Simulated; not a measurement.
# NdMn2Sn2, r2SCAN: a self-consistent calculation at fixed positions

Program: an electronic-structure code (development build), plane waves with its own PAW datasets. The cell is a known structure type with other elements put in, then strained and with its atoms displaced. It was generated, and needn't be a real material.

## Input

Lengths are in Å, energies in eV and positions fractional. Keys for the starting density, mixing and convergence are left out.

```yaml
crystal:
  lattice:
    - [0.082495, 4.444857, 0.004198]
    - [4.413694, 0.082495, 0.033043]
    - [2.204772, 2.258171, -5.784864]
  atoms:
    - { symbol: Nd, position: [0.985856, 0.98396, 0.020082] }
    - { symbol: Mn, position: [0.723138, 0.265169, 0.489119] }
    - { symbol: Mn, position: [0.238101, 0.757358, 0.514445] }
    - { symbol: Sn, position: [0.367337, 0.390024, 0.238857] }
    - { symbol: Sn, position: [0.608972, 0.622806, 0.75781] }
kpoints:
  mp_grid: { grid: [4, 4, 3], shift: [0.5, 0.5, 0.0] }
magnetization:
  spin_polarized: false
scf:
  occupations: { method: fermi_dirac, width: 0.0943 }
  lower_state_search: standard
hamiltonian:
  pseudopotentials: { kind: paw }
  xc: r2scan
basis:
  ecutwfc: 500
```

## Result

- Free energy: -27225.6581 eV per cell, -5445.1316 eV per atom (its zero depends on the PAW datasets)
- Energy extrapolated to zero smearing: -27225.3740 eV per cell
- Valence electrons: 72
- k-points at the start of the run: 24
- Spin: not polarised

Electrons near each atom are the smooth valence density's integral over a sphere (radii in Å: Nd 1.40, Mn 1.40, Sn 1.40). The spheres may overlap, only waves up to 11 Å⁻¹ are summed, and the values aren't ionic charges.

| Atom | Electrons |
|---|---|
| Nd 1 | 11.42 |
| Mn 2 | 14.29 |
| Mn 3 | 14.28 |
| Sn 4 | 12.49 |
| Sn 5 | 12.47 |

Long-wave Fourier components of the smooth valence density, as its integral over the cell times exp(-iG·r), in electrons:

| h k l | d, Å | Re | Im |
|---|---|---|---|
| 0 0 1 | 5.803 | -14.6 | -1.08 |
| 1 0 0 | 4.151 | -7.04 | -0.45 |
| 1 0 1 | 4.147 | -2.86 | -1.28 |
| 0 1 0 | 4.144 | -6.95 | 1.58 |
| 0 1 1 | 4.103 | -6.95 | 0.33 |
| 1 1 1 | 3.190 | 2.74 | 0.36 |
| 1 -1 0 | 3.074 | 2.60 | -2.22 |
| 0 1 -1 | 2.930 | 18.2 | 0.80 |
| 1 0 -1 | 2.920 | 15.7 | 1.90 |
| 1 0 2 | 2.915 | 12.1 | -0.49 |
| 0 0 2 | 2.901 | 10.2 | -2.34 |
| 0 1 2 | 2.887 | 19.2 | -1.38 |
| 1 1 0 | 2.810 | 27.0 | 2.18 |
| 1 1 2 | 2.782 | 25.9 | 0.23 |

This state isn't known to be the ground state.
